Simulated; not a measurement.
# Li4Si8Rh4, r2SCAN: a self-consistent calculation at fixed positions

Program: an electronic-structure code (development build), plane waves with its own PAW datasets. The cell is a known structure type with other elements put in, then strained and with its atoms displaced. It was generated, and needn't be a real material.

## Input

Lengths are in Å, energies in eV and positions fractional. Keys for the starting density, mixing and convergence are left out.

```yaml
crystal:
  lattice:
    - [6.057853, 0.016402, -0.041817]
    - [0.010492, 3.726805, 0.033322]
    - [-0.06325, 0.078789, 8.96917]
  atoms:
    - { symbol: Li, position: [0.25495, 0.297385, 0.334363] }
    - { symbol: Li, position: [0.231981, 0.748658, 0.825706] }
    - { symbol: Li, position: [0.761182, 0.272372, 0.180411] }
    - { symbol: Li, position: [0.774865, 0.775488, 0.672375] }
    - { symbol: Si, position: [0.25624, 0.245573, 0.018034] }
    - { symbol: Si, position: [0.272765, 0.697078, 0.550968] }
    - { symbol: Si, position: [0.756611, 0.230588, 0.45287] }
    - { symbol: Si, position: [0.783883, 0.791655, 0.96478] }
    - { symbol: Rh, position: [0.590063, 0.313488, 0.907773] }
    - { symbol: Rh, position: [0.928176, 0.764685, 0.392365] }
    - { symbol: Rh, position: [0.080914, 0.247791, 0.599492] }
    - { symbol: Rh, position: [0.456982, 0.751668, 0.094491] }
    - { symbol: Si, position: [0.94953, 0.292894, 0.848043] }
    - { symbol: Si, position: [0.540772, 0.777271, 0.327921] }
    - { symbol: Si, position: [0.468877, 0.180535, 0.655763] }
    - { symbol: Si, position: [0.063529, 0.715305, 0.179319] }
kpoints:
  mp_grid: { grid: [3, 5, 2], shift: [0.5, 0.5, 0.0] }
magnetization:
  spin_polarized: false
scf:
  occupations: { method: fermi_dirac, width: 0.1148 }
  lower_state_search: "off"
hamiltonian:
  pseudopotentials: { kind: paw }
  xc: r2scan
basis:
  ecutwfc: 500
```

## Result

- Free energy: -31597.9206 eV per cell, -1974.8700 eV per atom (its zero depends on the PAW datasets)
- Energy extrapolated to zero smearing: -31597.7966 eV per cell
- Valence electrons: 112
- k-points at the start of the run: 16
- Spin: not polarised

Electrons near each atom are the smooth valence density's integral over a sphere (radii in Å: Li 1.40, Si 1.40, Rh 1.40). The spheres may overlap, only waves up to 11 Å⁻¹ are summed, and the values aren't ionic charges.

| Atom | Electrons |
|---|---|
| Li 1 | 3.24 |
| Li 2 | 3.22 |
| Li 3 | 3.26 |
| Li 4 | 3.18 |
| Si 5 | 4.03 |
| Si 6 | 4.27 |
| Si 7 | 4.32 |
| Si 8 | 4.28 |
| Rh 9 | 17.11 |
| Rh 10 | 17.15 |
| Rh 11 | 17.00 |
| Rh 12 | 17.05 |
| Si 13 | 4.02 |
| Si 14 | 3.93 |
| Si 15 | 3.71 |
| Si 16 | 3.91 |

Long-wave Fourier components of the smooth valence density, as its integral over the cell times exp(-iG·r), in electrons:

| h k l | d, Å | Re | Im |
|---|---|---|---|
| 0 0 1 | 8.967 | 1.09 | -0.87 |
| 1 0 0 | 6.057 | 0.27 | 3.20 |
| 1 0 -1 | 5.053 | -37.9 | 3.16 |
| 1 0 1 | 4.987 | -33.9 | 4.73 |
| 0 0 2 | 4.484 | 16.2 | 0.98 |
| 0 1 0 | 3.726 | -3.71 | 1.04 |
| 1 0 -2 | 3.628 | 14.8 | -2.29 |
| 1 0 2 | 3.580 | -20.7 | 3.14 |
| 0 1 1 | 3.463 | 18.9 | -0.96 |
| 0 1 -1 | 3.420 | -28.4 | 3.10 |
| 1 1 0 | 3.182 | 2.06 | -1.93 |
| 1 -1 0 | 3.166 | 4.88 | 0.92 |
| 2 0 0 | 3.029 | 18.3 | -3.71 |
| 1 -1 -1 | 3.006 | -13.5 | -1.97 |

This state isn't known to be the ground state.
